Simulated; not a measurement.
# Ta2C2F8, a composed functional: a self-consistent calculation at fixed positions

Program: an electronic-structure code (development build), plane waves with its own PAW datasets. The cell is a known structure type with other elements put in, at an estimated volume. It was generated, and needn't be a real material.

## Input

Lengths are in Å, energies in eV and positions fractional. Keys for the starting density, mixing and convergence are left out.

```yaml
crystal:
  lattice:
    - [0.0, 3.872046, 0.0]
    - [6.221832, -1.936023, 0.0]
    - [2.014981, 0.0, -6.298575]
  atoms:
    - { symbol: Ta, position: [0.1055, 0.211, 0.7673] }
    - { symbol: Ta, position: [0.8945, 0.789, 0.2327] }
    - { symbol: C, position: [0.1996, 0.3992, 0.1824] }
    - { symbol: C, position: [0.8004, 0.6008, 0.8176] }
    - { symbol: F, position: [0.141, 0.282, 0.474] }
    - { symbol: F, position: [0.859, 0.718, 0.526] }
    - { symbol: F, position: [0.262, 0.524, 0.86] }
    - { symbol: F, position: [0.738, 0.476, 0.14] }
    - { symbol: F, position: [0.058, 0.116, 0.134] }
    - { symbol: F, position: [0.942, 0.884, 0.866] }
    - { symbol: F, position: [0.64, 0.28, 0.8] }
    - { symbol: F, position: [0.36, 0.72, 0.2] }
kpoints:
  mp_grid: { grid: [5, 3, 3], shift: [0.0, 0.0, 0.0] }
magnetization:
  spin_polarized: false
scf:
  occupations: { method: fermi_dirac }
  lower_state_search: "off"
hamiltonian:
  pseudopotentials: { kind: paw }
  xc:
    exchange: { pbe: { weight: 1.0, kappa: 0.751, mu: 0.2704 } }
    correlation: { pbe: { weight: 1.0, beta: 0.0661 } }
basis:
  ecutwfc: 420
```

## Result

- Free energy: -26989.7050 eV per cell, -2249.1421 eV per atom (its zero depends on the PAW datasets)
- Energy extrapolated to zero smearing: -26989.5138 eV per cell
- Valence electrons: 90
- k-points at the start of the run: 23
- Spin: not polarised

Electrons near each atom are the smooth valence density's integral over a sphere (radii in Å: Ta 1.40, C 1.06, F 0.96). The spheres may overlap, only waves up to 11 Å⁻¹ are summed, and the values aren't ionic charges.

| Atom | Electrons |
|---|---|
| Ta 1 | 11.80 |
| Ta 2 | 11.80 |
| C 3 | 3.18 |
| C 4 | 3.18 |
| F 5 | 6.78 |
| F 6 | 6.78 |
| F 7 | 6.67 |
| F 8 | 6.67 |
| F 9 | 6.78 |
| F 10 | 6.78 |
| F 11 | 6.80 |
| F 12 | 6.80 |

Long-wave Fourier components of the smooth valence density, as its integral over the cell times exp(-iG·r), in electrons:

| h k l | d, Å | Re | Im |
|---|---|---|---|
| 0 0 1 | 6.299 | 13.5 | 0.00 |
| 0 1 0 | 5.926 | -8.69 | 0.00 |
| 0 1 1 | 5.174 | 16.0 | 0.00 |
| 0 1 -1 | 3.779 | -15.9 | 0.00 |
| 1 0 0 | 3.681 | 24.2 | 0.00 |
| 1 -1 0 | 3.681 | 24.2 | 0.00 |
| 1 0 1 | 3.317 | -0.23 | 0.00 |
| 1 -1 -1 | 3.317 | -0.23 | 0.00 |
| 0 1 2 | 3.217 | 1.72 | 0.00 |
| 0 0 2 | 3.149 | -18.3 | 0.00 |
| 0 2 1 | 3.065 | 15.1 | 0.00 |
| 1 0 -1 | 3.054 | -1.54 | 0.00 |
| 1 -1 1 | 3.054 | -1.54 | 0.00 |
| 0 2 0 | 2.963 | -18.6 | 0.00 |

This state isn't known to be the ground state.
